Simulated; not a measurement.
# Si2Nb6Ru4Ti2Ga2, PBE: a self-consistent calculation at fixed positions

Program: an electronic-structure code (development build), plane waves with its own PAW datasets. The cell is a stack of two films. It was generated, and needn't be a real material.

## Input

Lengths are in Å, energies in eV and positions fractional. Keys for the starting density, mixing and convergence are left out.

```yaml
crystal:
  lattice:
    - [4.355381, -0.025793, -0.002132]
    - [0.025793, -4.306693, -0.000362]
    - [-0.007503, 0.001274, 15.088655]
  atoms:
    - { symbol: Si, position: [0.156903, 0.856392, 0.203398] }
    - { symbol: Si, position: [0.159395, 0.850879, 0.483926] }
    - { symbol: Nb, position: [0.656304, 0.36237, 0.206842] }
    - { symbol: Nb, position: [0.655509, 0.354147, 0.483476] }
    - { symbol: Nb, position: [0.661966, 0.846923, 0.068409] }
    - { symbol: Nb, position: [0.662065, 0.850424, 0.345769] }
    - { symbol: Nb, position: [0.157496, 0.366387, 0.068744] }
    - { symbol: Nb, position: [0.165098, 0.346836, 0.345663] }
    - { symbol: Ru, position: [0.349811, 0.732626, 0.710425] }
    - { symbol: Ru, position: [0.842646, 0.226246, 0.914697] }
    - { symbol: Ru, position: [0.84865, 0.216662, 0.707303] }
    - { symbol: Ru, position: [0.351529, 0.724376, 0.91791] }
    - { symbol: Ti, position: [0.836138, 0.724379, 0.602413] }
    - { symbol: Ti, position: [0.349165, 0.218165, 0.812633] }
    - { symbol: Ga, position: [0.344866, 0.226021, 0.607658] }
    - { symbol: Ga, position: [0.83889, 0.719794, 0.813478] }
kpoints:
  mp_grid: { grid: [4, 4, 2], shift: [0.0, 0.5, 0.5] }
magnetization:
  spin_polarized: false
scf:
  occupations: { method: fermi_dirac }
  lower_state_search: "off"
hamiltonian:
  pseudopotentials: { kind: paw }
  xc: pbe
basis:
  ecutwfc: 420
```

## Result

- Free energy: -64666.1085 eV per cell, -4041.6318 eV per atom (its zero depends on the PAW datasets)
- Energy extrapolated to zero smearing: -64665.8710 eV per cell
- Valence electrons: 200
- k-points at the start of the run: 16
- Spin: not polarised

Electrons near each atom are the smooth valence density's integral over a sphere (radii in Å: Si 1.40, Nb 1.40, Ru 1.40, Ti 1.40, Ga 1.40). The spheres may overlap, only waves up to 11 Å⁻¹ are summed, and the values aren't ionic charges.

| Atom | Electrons |
|---|---|
| Si 1 | 3.19 |
| Si 2 | 3.37 |
| Nb 3 | 11.24 |
| Nb 4 | 11.44 |
| Nb 5 | 11.18 |
| Nb 6 | 11.21 |
| Nb 7 | 11.17 |
| Nb 8 | 11.21 |
| Ru 9 | 15.23 |
| Ru 10 | 15.05 |
| Ru 11 | 15.21 |
| Ru 12 | 15.05 |
| Ti 13 | 11.19 |
| Ti 14 | 11.13 |
| Ga 15 | 12.46 |
| Ga 16 | 12.36 |

Long-wave Fourier components of the smooth valence density, as its integral over the cell times exp(-iG·r), in electrons:

| h k l | d, Å | Re | Im |
|---|---|---|---|
| 0 0 1 | 15.089 | 5.99 | 34.8 |
| 0 0 2 | 7.544 | -12.8 | 4.39 |
| 0 0 3 | 5.029 | 11.1 | -0.39 |
| 1 0 0 | 4.355 | -9.56 | 13.0 |
| 0 1 0 | 4.306 | -8.79 | -10.2 |
| 1 0 -1 | 4.185 | -1.64 | -6.08 |
| 1 0 1 | 4.183 | 8.76 | 0.61 |
| 0 1 -1 | 4.141 | 7.29 | 0.52 |
| 0 1 1 | 4.141 | -4.22 | 13.0 |
| 1 0 -2 | 3.773 | -0.10 | -2.02 |
| 0 0 4 | 3.772 | -17.7 | -2.68 |
| 1 0 2 | 3.770 | -1.64 | 1.76 |
| 0 1 -2 | 3.740 | 1.98 | -2.28 |
| 0 1 2 | 3.740 | -5.59 | -0.09 |

This state isn't known to be the ground state.
